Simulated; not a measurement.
# Sr2N4C2, a composed functional: a self-consistent calculation at fixed positions

Program: an electronic-structure code (development build), plane waves with its own PAW datasets. The cell is strained, with displaced atoms. It was generated, and needn't be a real material.

## Input

Lengths are in Å, energies in eV and positions fractional. Keys for the starting density, mixing and convergence are left out.

```yaml
crystal:
  lattice:
    - [3.97892, 2.308876, -5.032495]
    - [-1.962991, 3.429543, 0.005532]
    - [1.968396, 1.154352, 5.015751]
  atoms:
    - { symbol: Sr, position: [0.49194, 0.987855, 0.002207] }
    - { symbol: Sr, position: [0.986315, 0.494007, 0.495161] }
    - { symbol: "N", position: [0.416626, 0.511365, 0.658432] }
    - { symbol: "N", position: [0.923525, 0.00024, 0.175642] }
    - { symbol: "N", position: [0.082305, 0.993012, 0.830183] }
    - { symbol: "N", position: [0.579117, 0.509996, 0.340487] }
    - { symbol: C, position: [0.996874, 0.006281, 0.002816] }
    - { symbol: C, position: [0.504289, 0.505893, 0.504699] }
kpoints:
  mp_grid: { grid: [3, 5, 4], shift: [0.5, 0.0, 0.5] }
magnetization:
  spin_polarized: false
scf:
  occupations: { method: fermi_dirac, width: 0.018 }
  lower_state_search: "off"
hamiltonian:
  pseudopotentials: { kind: paw }
  xc: { exchange: r2scan, correlation: pbe }
basis:
  ecutwfc: 500
```

## Result

- Free energy: -9159.9041 eV per cell, -1144.9880 eV per atom (its zero depends on the PAW datasets)
- Energy extrapolated to zero smearing: -9159.9041 eV per cell
- Valence electrons: 48
- k-points at the start of the run: 30
- Spin: not polarised

Electrons near each atom are the smooth valence density's integral over a sphere (radii in Å: Sr 1.40, N 1.02, C 1.06). The spheres may overlap, only waves up to 11 Å⁻¹ are summed, and the values aren't ionic charges.

| Atom | Electrons |
|---|---|
| Sr 1 | 8.04 |
| Sr 2 | 8.06 |
| N 3 | 5.41 |
| N 4 | 5.35 |
| N 5 | 5.24 |
| N 6 | 5.46 |
| C 7 | 4.99 |
| C 8 | 5.41 |

Long-wave Fourier components of the smooth valence density, as the integral over the cell of the density times exp(-iG·r), in electrons:

| h k l | d, Å | Re | Im |
|---|---|---|---|
| 1 0 0 | 6.271 | 0.02 | 0.15 |
| 0 0 1 | 5.068 | -0.71 | -0.35 |
| 1 0 -1 | 5.021 | -7.81 | -0.75 |
| 0 1 0 | 3.951 | -0.06 | 0.97 |
| 1 1 0 | 3.352 | 7.84 | -1.85 |
| 1 0 1 | 3.351 | 7.43 | -1.05 |
| 1 -1 0 | 3.335 | 7.53 | 0.32 |
| 2 0 -1 | 3.311 | -0.38 | 0.17 |
| 2 0 0 | 3.136 | 21.9 | 1.25 |
| 0 1 1 | 3.127 | 21.3 | 0.12 |
| 1 -1 -1 | 3.110 | -0.69 | 0.20 |
| 0 1 -1 | 3.105 | 21.5 | 0.26 |
| 1 1 -1 | 3.101 | -0.38 | -0.10 |
| 1 0 -2 | 2.755 | -0.51 | -0.25 |

This state isn't known to be the ground state.
